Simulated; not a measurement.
# Al4N4Ru, PBE: a self-consistent calculation at fixed positions

Program: an electronic-structure code (development build), plane waves with its own PAW datasets. The cell is a crystal's, with a point defect. It was generated, and needn't be a real material.

## Input

Lengths are in Å, energies in eV and positions fractional. Keys for the starting density, mixing and convergence are left out.

```yaml
crystal:
  lattice:
    - [5.021029, 2.882987, 0.005344]
    - [-1.680039, 2.894007, 0.008953]
    - [3.347647, 0.009366, 5.355174]
  atoms:
    - { symbol: Al, position: [0.137505, 0.503036, 0.996153] }
    - { symbol: Al, position: [0.652296, 0.007838, 0.003831] }
    - { symbol: Al, position: [0.066695, 0.209682, 0.489932] }
    - { symbol: Al, position: [0.603003, 0.778472, 0.510471] }
    - { symbol: "N", position: [0.483179, 0.183322, 0.349788] }
    - { symbol: "N", position: [0.990621, 0.707542, 0.403934] }
    - { symbol: "N", position: [0.389386, 0.937614, 0.887676] }
    - { symbol: "N", position: [0.856471, 0.447698, 0.892852] }
    - { symbol: Ru, position: [0.677671, 0.288061, 0.750933] }
kpoints:
  mp_grid: { grid: [4, 6, 4], shift: [0.5, 0.0, 0.0] }
magnetization:
  spin_polarized: false
scf:
  occupations: { method: fermi_dirac }
  lower_state_search: "off"
hamiltonian:
  pseudopotentials: { kind: paw }
  xc: pbe
basis:
  ecutwfc: 420
```

## Result

- Free energy: -9560.9226 eV per cell, -1062.3247 eV per atom (its zero depends on the PAW datasets)
- Energy extrapolated to zero smearing: -9560.8686 eV per cell
- Valence electrons: 48
- k-points at the start of the run: 48
- Spin: not polarised

Electrons near each atom are the smooth valence density's integral over a sphere (radii in Å: Al 1.40, N 1.02, Ru 1.40). The spheres may overlap, only waves up to 11 Å⁻¹ are summed, and the values aren't ionic charges.

| Atom | Electrons |
|---|---|
| Al 1 | 2.34 |
| Al 2 | 4.10 |
| Al 3 | 3.65 |
| Al 4 | 2.89 |
| N 5 | 4.84 |
| N 6 | 5.01 |
| N 7 | 5.01 |
| N 8 | 5.45 |
| Ru 9 | 17.06 |

Long-wave Fourier components of the smooth valence density, as its integral over the cell times exp(-iG·r), in electrons:

| h k l | d, Å | Re | Im |
|---|---|---|---|
| 0 0 1 | 5.357 | 0.56 | 13.0 |
| 1 0 1 | 5.098 | -14.2 | -4.87 |
| 1 0 0 | 5.090 | -6.26 | 12.9 |
| 0 1 0 | 3.199 | -1.61 | -9.70 |
| 0 1 -1 | 3.189 | -9.55 | 2.20 |
| 1 0 2 | 3.042 | 6.63 | -8.70 |
| 1 0 -1 | 3.037 | 8.11 | 4.28 |
| 1 -1 1 | 2.903 | -1.19 | -7.61 |
| 2 0 1 | 2.895 | -1.34 | -6.49 |
| 1 1 0 | 2.891 | 3.04 | 2.13 |
| 0 0 2 | 2.679 | -6.27 | 12.2 |
| 1 -1 0 | 2.556 | -13.4 | -12.9 |
| 1 1 1 | 2.550 | 5.10 | 0.85 |
| 2 0 2 | 2.549 | -1.17 | 12.3 |

This state isn't known to be the ground state.
